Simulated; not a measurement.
# Y4As4, r2SCAN: a self-consistent calculation at fixed positions

Program: an electronic-structure code (development build), plane waves with its own PAW datasets. The cell is strained, with displaced atoms. It was generated, and needn't be a real material.

## Input

Lengths are in Å, energies in eV and positions fractional. Keys for the starting density, mixing and convergence are left out.

```yaml
crystal:
  lattice:
    - [-3.045244, -0.129506, 2.798053]
    - [2.836352, -5.60076, 2.848174]
    - [3.346115, 5.85151, 2.839911]
  atoms:
    - { symbol: "Y", position: [0.023769, 0.228025, 0.766475] }
    - { symbol: "Y", position: [0.957848, 0.756091, 0.239704] }
    - { symbol: "Y", position: [0.51181, 0.2396, 0.243437] }
    - { symbol: "Y", position: [0.477128, 0.737864, 0.725662] }
    - { symbol: As, position: [0.996943, 0.992286, 0.996205] }
    - { symbol: As, position: [0.02519, 0.497856, 0.506546] }
    - { symbol: As, position: [0.496411, 0.995378, 0.501531] }
    - { symbol: As, position: [0.506015, 0.505673, 0.985787] }
kpoints:
  mp_grid: { grid: [5, 3, 3], shift: [0.5, 0.5, 0.5] }
magnetization:
  spin_polarized: false
scf:
  occupations: { method: methfessel_paxton, width: 0.0928 }
  lower_state_search: "off"
hamiltonian:
  pseudopotentials: { kind: paw }
  xc: r2scan
basis:
  ecutwfc: 500
```

## Result

- Free energy: -34910.6399 eV per cell, -4363.8300 eV per atom (its zero depends on the PAW datasets)
- Energy extrapolated to zero smearing: -34910.6399 eV per cell
- Valence electrons: 104
- k-points at the start of the run: 23
- Spin: not polarised

Electrons near each atom are the smooth valence density's integral over a sphere (radii in Å: Y 1.40, As 1.40). The spheres may overlap, only waves up to 11 Å⁻¹ are summed, and the values aren't ionic charges.

| Atom | Electrons |
|---|---|
| Y 1 | 8.85 |
| Y 2 | 8.83 |
| Y 3 | 8.77 |
| Y 4 | 8.91 |
| As 5 | 14.37 |
| As 6 | 14.31 |
| As 7 | 14.32 |
| As 8 | 14.32 |

Long-wave Fourier components of the smooth valence density, as the integral over the cell of the density times exp(-iG·r), in electrons:

| h k l | d, Å | Re | Im |
|---|---|---|---|
| 0 0 1 | 6.937 | 0.46 | 2.17 |
| 0 1 0 | 6.571 | 1.44 | 1.46 |
| 0 1 -1 | 5.711 | 0.35 | 0.58 |
| 0 1 1 | 4.181 | 0.20 | -2.31 |
| 1 0 0 | 4.115 | -0.37 | -1.19 |
| 1 0 -1 | 3.712 | -2.09 | 3.09 |
| 0 1 -2 | 3.542 | -4.15 | 1.72 |
| 1 -1 0 | 3.535 | 2.52 | 1.76 |
| 0 0 2 | 3.469 | 20.6 | -0.50 |
| 1 1 0 | 3.443 | 0.04 | 0.92 |
| 1 1 -1 | 3.437 | 20.2 | -3.43 |
| 0 2 -1 | 3.393 | -2.63 | -2.77 |
| 1 0 1 | 3.389 | 5.61 | 2.60 |
| 0 2 0 | 3.285 | 20.3 | -1.59 |

This state isn't known to be the ground state.
